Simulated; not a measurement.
# Ba2Si2Sr, a composed functional: a self-consistent calculation at fixed positions

Program: an electronic-structure code (development build), plane waves with its own PAW datasets. The cell is a known structure type with other elements put in, then strained and with its atoms displaced. It was generated, and needn't be a real material.

## Input

Lengths are in Å, energies in eV and positions fractional. Keys for the starting density, mixing and convergence are left out.

```yaml
crystal:
  lattice:
    - [-0.055942, 4.804557, 0.028841]
    - [4.820345, -0.055942, 0.029751]
    - [2.346784, 2.339973, -5.727973]
  atoms:
    - { symbol: Ba, position: [0.725004, 0.267182, 0.521623] }
    - { symbol: Ba, position: [0.221847, 0.799825, 0.478539] }
    - { symbol: Si, position: [0.334252, 0.353812, 0.261244] }
    - { symbol: Si, position: [0.536095, 0.627758, 0.715575] }
    - { symbol: Sr, position: [0.07866, 0.051497, 0.967784] }
kpoints:
  mp_grid: { grid: [4, 4, 3], shift: [0.0, 0.5, 0.5] }
magnetization:
  spin_polarized: false
scf:
  occupations: { method: fermi_dirac }
  lower_state_search: "off"
hamiltonian:
  pseudopotentials: { kind: paw }
  xc: { exchange: r2scan, correlation: pbesol }
basis:
  ecutwfc: 500
```

## Result

- Free energy: -16788.0558 eV per cell, -3357.6112 eV per atom (its zero depends on the PAW datasets)
- Energy extrapolated to zero smearing: -16788.0041 eV per cell
- Valence electrons: 38
- k-points at the start of the run: 24
- Spin: not polarised

Electrons near each atom are the smooth valence density's integral over a sphere (radii in Å: Ba 1.40, Si 1.40, Sr 1.40). The spheres may overlap, only waves up to 11 Å⁻¹ are summed, and the values aren't ionic charges.

| Atom | Electrons |
|---|---|
| Ba 1 | 7.78 |
| Ba 2 | 7.83 |
| Si 3 | 3.49 |
| Si 4 | 3.67 |
| Sr 5 | 8.05 |

Long-wave Fourier components of the smooth valence density, as its integral over the cell times exp(-iG·r), in electrons:

| h k l | d, Å | Re | Im |
|---|---|---|---|
| 0 0 1 | 5.757 | -7.71 | 1.49 |
| 0 1 0 | 4.465 | 4.21 | -2.59 |
| 1 0 0 | 4.452 | 2.29 | -4.76 |
| 0 1 1 | 4.426 | 3.68 | -1.36 |
| 1 0 1 | 4.414 | 2.62 | -3.30 |
| 1 -1 0 | 3.442 | 0.19 | -3.02 |
| 1 1 1 | 3.363 | -1.58 | -1.19 |
| 0 1 -1 | 3.021 | 4.52 | -1.91 |
| 1 0 -1 | 3.016 | 5.94 | -2.16 |
| 0 1 2 | 2.984 | 5.42 | 1.06 |
| 1 0 2 | 2.981 | 8.36 | 1.21 |
| 1 -1 1 | 2.955 | 9.61 | 2.10 |
| 1 -1 -1 | 2.954 | 10.3 | 0.75 |
| 1 1 0 | 2.926 | 9.49 | -3.49 |

This state isn't known to be the ground state.
